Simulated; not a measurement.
# Br2O6Li2Cd2, PBE: a self-consistent calculation at fixed positions

Program: an electronic-structure code (development build), plane waves with its own PAW datasets. The cell is a known structure type with other elements put in, at an estimated volume. It was generated, and needn't be a real material.

## Input

Lengths are in Å, energies in eV and positions fractional. Keys for the starting density, mixing and convergence are left out.

```yaml
crystal:
  lattice:
    - [2.187721, 4.441709, 2.891516]
    - [6.732363, 0.0, 0.0]
    - [-0.036347, 0.142845, -5.783032]
  atoms:
    - { symbol: Br, position: [0.1958, 0.734, 0.9317] }
    - { symbol: Br, position: [0.8042, 0.266, 0.0683] }
    - { symbol: O, position: [0.3716, 0.8183, 0.8583] }
    - { symbol: O, position: [0.6284, 0.1817, 0.1417] }
    - { symbol: O, position: [0.2702, 0.6993, 0.2222] }
    - { symbol: O, position: [0.7298, 0.3007, 0.7778] }
    - { symbol: Li, position: [0.434, 0.334, 0.367] }
    - { symbol: Li, position: [0.566, 0.666, 0.633] }
    - { symbol: Cd, position: [0.15638, 0.23398, 0.74216] }
    - { symbol: Cd, position: [0.84362, 0.76602, 0.25784] }
    - { symbol: O, position: [0.0426, 0.322, 0.287] }
    - { symbol: O, position: [0.9574, 0.678, 0.713] }
kpoints:
  mp_grid: { grid: [4, 3, 4], shift: [0.5, 0.5, 0.0] }
magnetization:
  spin_polarized: false
scf:
  occupations: { method: fermi_dirac }
  lower_state_search: "off"
hamiltonian:
  pseudopotentials: { kind: paw }
  xc: pbe
basis:
  ecutwfc: 420
```

## Result

- Free energy: -25866.0519 eV per cell, -2155.5043 eV per atom (its zero depends on the PAW datasets)
- Energy extrapolated to zero smearing: -25865.9870 eV per cell
- Valence electrons: 96
- k-points at the start of the run: 24
- Spin: not polarised

Electrons near each atom are the smooth valence density's integral over a sphere (radii in Å: Br 1.40, O 0.95, Li 1.40, Cd 1.40). The spheres may overlap, only waves up to 11 Å⁻¹ are summed, and the values aren't ionic charges.

| Atom | Electrons |
|---|---|
| Br 1 | 10.41 |
| Br 2 | 10.41 |
| O 3 | 5.93 |
| O 4 | 5.93 |
| O 5 | 5.99 |
| O 6 | 5.99 |
| Li 7 | 2.87 |
| Li 8 | 2.87 |
| Cd 9 | 18.59 |
| Cd 10 | 18.59 |
| O 11 | 5.96 |
| O 12 | 5.96 |

Long-wave Fourier components of the smooth valence density, as its integral over the cell times exp(-iG·r), in electrons:

| h k l | d, Å | Re | Im |
|---|---|---|---|
| 0 1 0 | 6.067 | -3.74 | 0.00 |
| 0 0 1 | 4.925 | 10.1 | 0.00 |
| 1 0 -1 | 4.815 | -25.5 | 0.00 |
| 1 1 0 | 4.734 | -9.40 | 0.00 |
| 1 0 0 | 4.512 | 18.7 | 0.00 |
| 0 1 1 | 4.323 | 22.9 | 0.00 |
| 1 1 -1 | 4.322 | -10.3 | 0.00 |
| 0 1 -1 | 3.465 | -14.0 | 0.00 |
| 1 -1 -1 | 3.389 | -11.6 | 0.00 |
| 1 2 0 | 3.254 | -18.9 | 0.00 |
| 1 -1 0 | 3.043 | 4.02 | 0.00 |
| 0 2 0 | 3.033 | -51.8 | 0.00 |
| 1 1 1 | 2.909 | 30.0 | 0.00 |
| 1 2 -1 | 2.908 | 8.35 | 0.00 |

This state isn't known to be the ground state.
